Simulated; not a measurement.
# F6Cs2Ir, r2SCAN with spin-orbit coupling: a self-consistent calculation at fixed positions

Program: an electronic-structure code (development build), plane waves with its own PAW datasets. The cell is a known structure type with other elements put in, then strained and with its atoms displaced. It was generated, and needn't be a real material.

## Input

Lengths are in Å, energies in eV and positions fractional. Keys for the starting density, mixing and convergence are left out.

```yaml
crystal:
  lattice:
    - [5.970709, 0.060539, 0.036057]
    - [-2.932927, 4.958261, -0.055145]
    - [0.028968, -0.034432, 4.682997]
  atoms:
    - { symbol: F, position: [0.139123, 0.814752, 0.23106] }
    - { symbol: F, position: [0.161225, 0.324824, 0.220889] }
    - { symbol: F, position: [0.689609, 0.839299, 0.231582] }
    - { symbol: F, position: [0.832457, 0.164901, 0.775229] }
    - { symbol: F, position: [0.326314, 0.154476, 0.766148] }
    - { symbol: F, position: [0.842779, 0.666456, 0.753897] }
    - { symbol: Cs, position: [0.348089, 0.666811, 0.72971] }
    - { symbol: Cs, position: [0.659165, 0.314265, 0.28713] }
    - { symbol: Ir, position: [0.983806, 0.984782, 0.012809] }
kpoints:
  mp_grid: { grid: [4, 4, 4], shift: [0.5, 0.5, 0.5] }
magnetization:
  noncollinear: true
  spin_orbit: true
scf:
  occupations: { method: fermi_dirac }
hamiltonian:
  pseudopotentials: { kind: paw_fr }
  xc: r2scan
basis:
  ecutwfc: 500
```

## Result

- Free energy: -28131.9941 eV per cell, -3125.7771 eV per atom (its zero depends on the PAW datasets)
- Energy extrapolated to zero smearing: -28131.9231 eV per cell
- Valence electrons: 77
- k-points at the start of the run: 32
- Spin: spinor wavefunctions, with every site's spin moment under 0.01 μB

Electrons near each atom are the smooth valence density's integral over a sphere (radii in Å: F 0.96, Cs 1.40, Ir 1.40). The spheres may overlap, only waves up to 11 Å⁻¹ are summed, and the values aren't ionic charges.

| Atom | Electrons |
|---|---|
| F 1 | 6.74 |
| F 2 | 6.75 |
| F 3 | 6.81 |
| F 4 | 6.72 |
| F 5 | 6.71 |
| F 6 | 6.73 |
| Cs 7 | 6.75 |
| Cs 8 | 6.75 |
| Ir 9 | 16.37 |

Long-wave Fourier components of the smooth valence density, as the integral over the cell of the density times exp(-iG·r), in electrons:

| h k l | d, Å | Re | Im |
|---|---|---|---|
| 1 0 0 | 5.170 | 15.8 | 2.34 |
| 1 -1 0 | 5.076 | 14.7 | -0.39 |
| 0 1 0 | 4.987 | 14.9 | 1.24 |
| 0 0 1 | 4.682 | 15.5 | -0.76 |
| 1 0 1 | 3.476 | 10.4 | -1.96 |
| 1 -1 1 | 3.473 | 15.2 | -0.28 |
| 1 0 -1 | 3.465 | 14.8 | 2.66 |
| 0 1 -1 | 3.439 | 9.05 | 1.27 |
| 1 -1 -1 | 3.411 | 8.68 | 2.95 |
| 0 1 1 | 3.388 | 15.3 | -0.24 |
| 2 -1 0 | 2.985 | 4.78 | -0.10 |
| 1 1 0 | 2.931 | 4.04 | 3.88 |
| 1 -2 0 | 2.879 | 3.97 | -1.43 |
| 2 0 0 | 2.585 | -7.50 | 1.92 |

A later search on this cell and these settings reached a state 1.8 meV per atom lower, so the state above isn't the ground state.
